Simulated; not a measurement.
# Ba3Si2Ge2, a composed functional: a self-consistent calculation at fixed positions

Program: an electronic-structure code (development build), plane waves with its own PAW datasets. The cell is a known structure type with other elements put in, at an estimated volume, with no exact symmetry. It was generated, and needn't be a real material.

## Input

Lengths are in Å, energies in eV and positions fractional. Keys for the starting density, mixing and convergence are left out.

```yaml
crystal:
  lattice:
    - [-0.16771893, -0.0125305, 5.13068647]
    - [4.3193675, 0.05116065, -0.13877007]
    - [2.36262135, 10.25640297, -2.65885923]
  atoms:
    - { symbol: Ba, position: [0.981153, 0.44349, 0.012771] }
    - { symbol: Si, position: [0.361626, 0.600544, 0.756317] }
    - { symbol: Si, position: [0.698261, 0.340234, 0.278613] }
    - { symbol: Ge, position: [0.480932, 0.976072, 0.905637] }
    - { symbol: Ge, position: [0.564977, 0.89012, 0.113723] }
    - { symbol: Ba, position: [0.217029, 0.828611, 0.389845] }
    - { symbol: Ba, position: [0.787141, 0.143022, 0.670534] }
kpoints:
  mp_grid: { grid: [4, 4, 2], shift: [0.0, 0.0, 0.5] }
magnetization:
  spin_polarized: false
scf:
  occupations: { method: fermi_dirac }
  lower_state_search: "off"
hamiltonian:
  pseudopotentials: { kind: paw }
  xc: { exchange: rpbe, correlation: pbe }
basis:
  ecutwfc: 420
```

## Result

- Free energy: -27758.2918 eV per cell, -3965.4703 eV per atom (its zero depends on the PAW datasets)
- Energy extrapolated to zero smearing: -27758.2114 eV per cell
- Valence electrons: 66
- k-points at the start of the run: 16
- Spin: not polarised

Electrons near each atom are the smooth valence density's integral over a sphere (radii in Å: Ba 1.40, Si 1.40, Ge 1.40). The spheres may overlap, only waves up to 11 Å⁻¹ are summed, and the values aren't ionic charges.

| Atom | Electrons |
|---|---|
| Ba 1 | 7.40 |
| Si 2 | 3.09 |
| Si 3 | 2.99 |
| Ge 4 | 13.20 |
| Ge 5 | 13.11 |
| Ba 6 | 7.37 |
| Ba 7 | 7.40 |

Long-wave Fourier components of the smooth valence density, as its integral over the cell times exp(-iG·r), in electrons:

| h k l | d, Å | Re | Im |
|---|---|---|---|
| 0 0 1 | 10.222 | 18.7 | 0.18 |
| 0 0 2 | 5.111 | 5.02 | 0.29 |
| 1 0 -1 | 4.973 | -12.4 | 4.87 |
| 1 0 0 | 4.965 | -16.2 | 4.56 |
| 0 1 1 | 4.239 | 14.7 | 5.38 |
| 0 1 0 | 4.199 | 17.9 | 6.99 |
| 1 0 -2 | 4.102 | -13.5 | -1.97 |
| 1 0 1 | 4.088 | -13.7 | 3.78 |
| 0 1 2 | 3.683 | 0.42 | 4.69 |
| 0 1 -1 | 3.606 | 1.15 | 2.34 |
| 1 -1 -1 | 3.409 | -11.1 | 10.6 |
| 0 0 3 | 3.408 | 3.38 | -3.86 |
| 1 -1 -2 | 3.254 | -21.0 | 5.20 |
| 1 -1 0 | 3.214 | -24.6 | 11.1 |

This state isn't known to be the ground state.
